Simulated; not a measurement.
# Sb2Se4Ni4, PBE: a self-consistent calculation at fixed positions

Program: an electronic-structure code (development build), plane waves with its own PAW datasets. The cell is a known structure type with other elements put in, then strained and with its atoms displaced. It was generated, and needn't be a real material.

## Input

Lengths are in Å, energies in eV and positions fractional. Keys for the starting density, mixing and convergence are left out.

```yaml
crystal:
  lattice:
    - [3.705542, 0.040353, 0.021844]
    - [-1.817824, 3.138188, 0.051111]
    - [0.0875, 0.286924, 15.324579]
  atoms:
    - { symbol: Sb, position: [0.323398, 0.599868, 0.250737] }
    - { symbol: Sb, position: [0.735422, 0.384791, 0.762745] }
    - { symbol: Se, position: [0.385455, 0.700553, 0.57427] }
    - { symbol: Se, position: [0.714074, 0.366712, 0.084913] }
    - { symbol: Se, position: [0.388307, 0.679428, 0.913627] }
    - { symbol: Se, position: [0.68513, 0.42359, 0.430184] }
    - { symbol: Ni, position: [0.020979, 0.053905, 0.161603] }
    - { symbol: Ni, position: [0.011106, 0.958494, 0.669196] }
    - { symbol: Ni, position: [0.033406, 0.096079, 0.346269] }
    - { symbol: Ni, position: [0.080498, 0.072923, 0.839217] }
kpoints:
  mp_grid: { grid: [6, 6, 2], shift: [0.0, 0.5, 0.5] }
magnetization:
  spin_polarized: false
scf:
  occupations: { method: fermi_dirac, width: 0.0131 }
  lower_state_search: "off"
hamiltonian:
  pseudopotentials: { kind: paw }
  xc: pbe
basis:
  ecutwfc: 420
```

## Result

- Free energy: -58204.2703 eV per cell, -5820.4270 eV per atom (its zero depends on the PAW datasets)
- Energy extrapolated to zero smearing: -58204.2687 eV per cell
- Valence electrons: 166
- k-points at the start of the run: 36
- Spin: not polarised

Electrons near each atom are the smooth valence density's integral over a sphere (radii in Å: Sb 1.40, Se 1.40, Ni 1.38). The spheres may overlap, only waves up to 11 Å⁻¹ are summed, and the values aren't ionic charges.

| Atom | Electrons |
|---|---|
| Sb 1 | 13.51 |
| Sb 2 | 13.45 |
| Se 3 | 14.85 |
| Se 4 | 15.00 |
| Se 5 | 15.07 |
| Se 6 | 14.92 |
| Ni 7 | 18.08 |
| Ni 8 | 17.84 |
| Ni 9 | 18.03 |
| Ni 10 | 18.27 |

Long-wave Fourier components of the smooth valence density, as its integral over the cell times exp(-iG·r), in electrons:

| h k l | d, Å | Re | Im |
|---|---|---|---|
| 0 0 1 | 15.315 | -0.10 | 1.34 |
| 0 0 2 | 7.658 | -24.5 | 3.43 |
| 0 0 3 | 5.105 | -10.0 | -3.86 |
| 0 0 4 | 3.829 | -35.3 | 0.27 |
| 1 0 0 | 3.226 | 24.9 | -5.02 |
| 1 0 1 | 3.175 | 3.40 | -3.44 |
| 1 -1 0 | 3.165 | 32.2 | 5.51 |
| 0 1 0 | 3.156 | 10.6 | -8.61 |
| 1 0 -1 | 3.138 | -0.91 | 1.07 |
| 0 1 1 | 3.115 | -11.9 | -0.48 |
| 1 -1 -1 | 3.106 | -11.0 | 4.56 |
| 1 -1 1 | 3.094 | 5.41 | -0.58 |
| 0 1 -1 | 3.068 | 14.7 | -12.9 |
| 0 0 5 | 3.063 | -2.38 | 0.13 |

This state isn't known to be the ground state.
